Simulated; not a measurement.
# O6Cu3LuYb2, r2SCAN: a self-consistent calculation at fixed positions

Program: an electronic-structure code (development build), plane waves with its own PAW datasets. The cell is a known structure type with other elements put in, then strained and with its atoms displaced. It was generated, and needn't be a real material.

## Input

Lengths are in Å, energies in eV and positions fractional. Keys for the starting density, mixing and convergence are left out.

```yaml
crystal:
  lattice:
    - [3.508058, 0.004568, 0.00398]
    - [0.004568, 3.566747, 0.005469]
    - [0.012272, 0.016864, 10.877638]
  atoms:
    - { symbol: O, position: [0.002042, 0.970823, 0.151354] }
    - { symbol: O, position: [0.955941, 0.012891, 0.835771] }
    - { symbol: Cu, position: [0.030701, 0.038169, 0.374937] }
    - { symbol: Cu, position: [0.994959, 0.047324, 0.636042] }
    - { symbol: Lu, position: [0.477064, 0.410572, 0.501411] }
    - { symbol: Yb, position: [0.515582, 0.520716, 0.188544] }
    - { symbol: Yb, position: [0.476493, 0.5342, 0.795212] }
    - { symbol: Cu, position: [0.015384, 0.998736, 0.987236] }
    - { symbol: O, position: [0.010475, 0.494817, 0.381463] }
    - { symbol: O, position: [0.481837, 0.930752, 0.396928] }
    - { symbol: O, position: [0.00673, 0.537209, 0.619029] }
    - { symbol: O, position: [0.496514, 0.004476, 0.614608] }
kpoints:
  mp_grid: { grid: [5, 5, 2], shift: [0.5, 0.5, 0.0] }
magnetization:
  spin_polarized: false
scf:
  occupations: { method: fermi_dirac }
  lower_state_search: standard
hamiltonian:
  pseudopotentials: { kind: paw }
  xc: r2scan
basis:
  ecutwfc: 500
```

## Result

- Free energy: -65664.5769 eV per cell, -5472.0481 eV per atom (its zero depends on the PAW datasets)
- Energy extrapolated to zero smearing: -65664.4430 eV per cell
- Valence electrons: 166
- k-points at the start of the run: 26
- Spin: not polarised

Electrons near each atom are the smooth valence density's integral over a sphere (radii in Å: O 0.95, Cu 1.40, Lu 1.40, Yb 1.40). The spheres may overlap, only waves up to 11 Å⁻¹ are summed, and the values aren't ionic charges.

| Atom | Electrons |
|---|---|
| O 1 | 5.71 |
| O 2 | 5.82 |
| Cu 3 | 21.03 |
| Cu 4 | 20.81 |
| Lu 5 | 24.07 |
| Yb 6 | 22.00 |
| Yb 7 | 22.05 |
| Cu 8 | 19.75 |
| O 9 | 6.00 |
| O 10 | 6.02 |
| O 11 | 5.95 |
| O 12 | 6.03 |

Long-wave Fourier components of the smooth valence density, as its integral over the cell times exp(-iG·r), in electrons:

| h k l | d, Å | Re | Im |
|---|---|---|---|
| 0 0 1 | 10.878 | -27.1 | 3.95 |
| 0 0 2 | 5.439 | 2.71 | -1.32 |
| 0 0 3 | 3.626 | -9.02 | -4.65 |
| 0 1 0 | 3.567 | 3.49 | -8.58 |
| 1 0 0 | 3.508 | 1.58 | -7.49 |
| 0 1 1 | 3.392 | 5.45 | 17.6 |
| 0 1 -1 | 3.386 | 3.60 | 13.3 |
| 1 0 1 | 3.341 | 7.17 | 5.61 |
| 1 0 -1 | 3.337 | 6.65 | 3.13 |
| 0 1 2 | 2.987 | 19.4 | -7.78 |
| 0 1 -2 | 2.978 | 21.5 | -17.3 |
| 1 0 2 | 2.951 | 21.0 | 1.03 |
| 1 0 -2 | 2.945 | 10.7 | -8.56 |
| 0 0 4 | 2.719 | -12.4 | 9.33 |

This state isn't known to be the ground state.
